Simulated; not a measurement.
# Cd8Se4, a composed functional: a self-consistent calculation at fixed positions

Program: an electronic-structure code (development build), plane waves with its own PAW datasets. The cell is a known structure type with other elements put in, at an estimated volume. It was generated, and needn't be a real material.

## Input

Lengths are in Å, energies in eV and positions fractional. Keys for the starting density, mixing and convergence are left out.

```yaml
crystal:
  lattice:
    - [4.539573, 0.0, 0.0]
    - [0.0, 7.402103, 0.0]
    - [0.0, 0.0, 8.139172]
  atoms:
    - { symbol: Cd, position: [0.8537, 0.11503, 0.451] }
    - { symbol: Cd, position: [0.6463, 0.88497, 0.951] }
    - { symbol: Cd, position: [0.3537, 0.38497, 0.549] }
    - { symbol: Cd, position: [0.1463, 0.61503, 0.049] }
    - { symbol: Cd, position: [0.4745, 0.77441, 0.36152] }
    - { symbol: Cd, position: [0.0255, 0.22559, 0.86152] }
    - { symbol: Cd, position: [0.9745, 0.72559, 0.63848] }
    - { symbol: Cd, position: [0.5255, 0.27441, 0.13848] }
    - { symbol: Se, position: [0.1124, 0.99787, 0.15274] }
    - { symbol: Se, position: [0.3876, 0.00213, 0.65274] }
    - { symbol: Se, position: [0.6124, 0.50213, 0.84726] }
    - { symbol: Se, position: [0.8876, 0.49787, 0.34726] }
kpoints:
  mp_grid: { grid: [4, 3, 3], shift: [0.0, 0.5, 0.0] }
magnetization:
  spin_polarized: false
scf:
  occupations: { method: cold, width: 0.0665 }
  lower_state_search: "off"
hamiltonian:
  pseudopotentials: { kind: paw }
  xc: { exchange: { rpw86: 0.3, pbe: 0.7 }, correlation: pbe }
basis:
  ecutwfc: 420
```

## Result

- Free energy: -88065.1817 eV per cell, -7338.7651 eV per atom (its zero depends on the PAW datasets)
- Energy extrapolated to zero smearing: -88065.1769 eV per cell
- Valence electrons: 224
- k-points at the start of the run: 12
- Spin: not polarised

Electrons near each atom are the smooth valence density's integral over a sphere (radii in Å: Cd 1.40, Se 1.40). The spheres may overlap, only waves up to 11 Å⁻¹ are summed, and the values aren't ionic charges.

| Atom | Electrons |
|---|---|
| Cd 1 | 18.68 |
| Cd 2 | 18.68 |
| Cd 3 | 18.68 |
| Cd 4 | 18.68 |
| Cd 5 | 18.68 |
| Cd 6 | 18.68 |
| Cd 7 | 18.68 |
| Cd 8 | 18.68 |
| Se 9 | 14.94 |
| Se 10 | 14.94 |
| Se 11 | 14.94 |
| Se 12 | 14.94 |

Long-wave Fourier components of the smooth valence density, as its integral over the cell times exp(-iG·r), in electrons:

| h k l | d, Å | Re | Im |
|---|---|---|---|
| 0 1 1 | 5.476 | 0.00 | -0.05 |
| 0 1 -1 | 5.476 | 0.00 | -0.05 |
| 0 0 2 | 4.070 | 23.5 | 0.00 |
| 1 0 1 | 3.965 | 0.00 | 4.33 |
| 1 0 -1 | 3.965 | 0.00 | -4.33 |
| 1 1 0 | 3.870 | 0.00 | 3.02 |
| 1 -1 0 | 3.870 | 0.00 | 3.02 |
| 0 2 0 | 3.701 | -1.38 | 0.00 |
| 0 1 2 | 3.566 | 0.00 | -10.4 |
| 0 1 -2 | 3.566 | 0.00 | 10.4 |
| 1 1 1 | 3.495 | 0.99 | -16.8 |
| 1 1 -1 | 3.495 | 0.99 | 16.8 |
| 1 -1 1 | 3.495 | 0.99 | 16.8 |
| 1 -1 -1 | 3.495 | 0.99 | -16.8 |

This state isn't known to be the ground state.
